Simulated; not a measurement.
# W2Al2B2, PBE: a self-consistent calculation at fixed positions

Program: an electronic-structure code (development build), plane waves with its own PAW datasets. The cell matches entry 4343329 of the Crystallography Open Database, at 0.993 times its volume per atom.

## Input

Lengths are in Å, energies in eV and positions fractional. Keys for the starting density, mixing and convergence are left out.

```yaml
crystal:
  lattice:
    - [3.19413, 0.0, 0.0]
    - [1.597065, -6.936727, 0.0]
    - [0.0, 0.0, -3.094762]
  atoms:
    - { symbol: W, position: [0.91002, 0.17996, 0.75] }
    - { symbol: W, position: [0.08998, 0.82004, 0.25] }
    - { symbol: Al, position: [0.30058, 0.39884, 0.25] }
    - { symbol: Al, position: [0.69942, 0.60116, 0.75] }
    - { symbol: B, position: [0.4645, 0.071, 0.25] }
    - { symbol: B, position: [0.5355, 0.929, 0.75] }
kpoints:
  mp_grid: { grid: [6, 3, 6], shift: [0.0, 0.5, 0.5] }
magnetization:
  spin_polarized: false
scf:
  occupations: { method: fermi_dirac, width: 0.1488 }
  lower_state_search: "off"
hamiltonian:
  pseudopotentials: { kind: paw }
  xc: pbe
basis:
  ecutwfc: 420
```

## Result

- Free energy: -22158.2840 eV per cell, -3693.0473 eV per atom (its zero depends on the PAW datasets)
- Energy extrapolated to zero smearing: -22158.2388 eV per cell
- Valence electrons: 40
- k-points at the start of the run: 30
- Spin: not polarised

Electrons near each atom are the smooth valence density's integral over a sphere (radii in Å: W 1.40, Al 1.40, B 1.15). The spheres may overlap, only waves up to 11 Å⁻¹ are summed, and the values aren't ionic charges.

| Atom | Electrons |
|---|---|
| W 1 | 12.81 |
| W 2 | 12.81 |
| Al 3 | 2.66 |
| Al 4 | 2.66 |
| B 5 | 3.37 |
| B 6 | 3.37 |

Long-wave Fourier components of the smooth valence density, as its integral over the cell times exp(-iG·r), in electrons:

| h k l | d, Å | Re | Im |
|---|---|---|---|
| 0 1 0 | 6.937 | 11.5 | 0.00 |
| 0 2 0 | 3.468 | -8.30 | 0.00 |
| 1 0 0 | 3.113 | 9.73 | 0.00 |
| 1 1 0 | 3.113 | 9.73 | 0.00 |
| 0 1 1 | 2.826 | 10.8 | 0.00 |
| 0 1 -1 | 2.826 | -10.8 | 0.00 |
| 1 2 0 | 2.628 | -2.91 | 0.00 |
| 1 -1 0 | 2.628 | -2.91 | 0.00 |
| 0 3 0 | 2.312 | -9.33 | 0.00 |
| 0 2 1 | 2.309 | 6.53 | 0.00 |
| 0 2 -1 | 2.309 | -6.53 | 0.00 |
| 1 0 1 | 2.195 | -5.24 | 0.00 |
| 1 0 -1 | 2.195 | 5.24 | 0.00 |
| 1 1 1 | 2.195 | 5.24 | 0.00 |

This state isn't known to be the ground state.
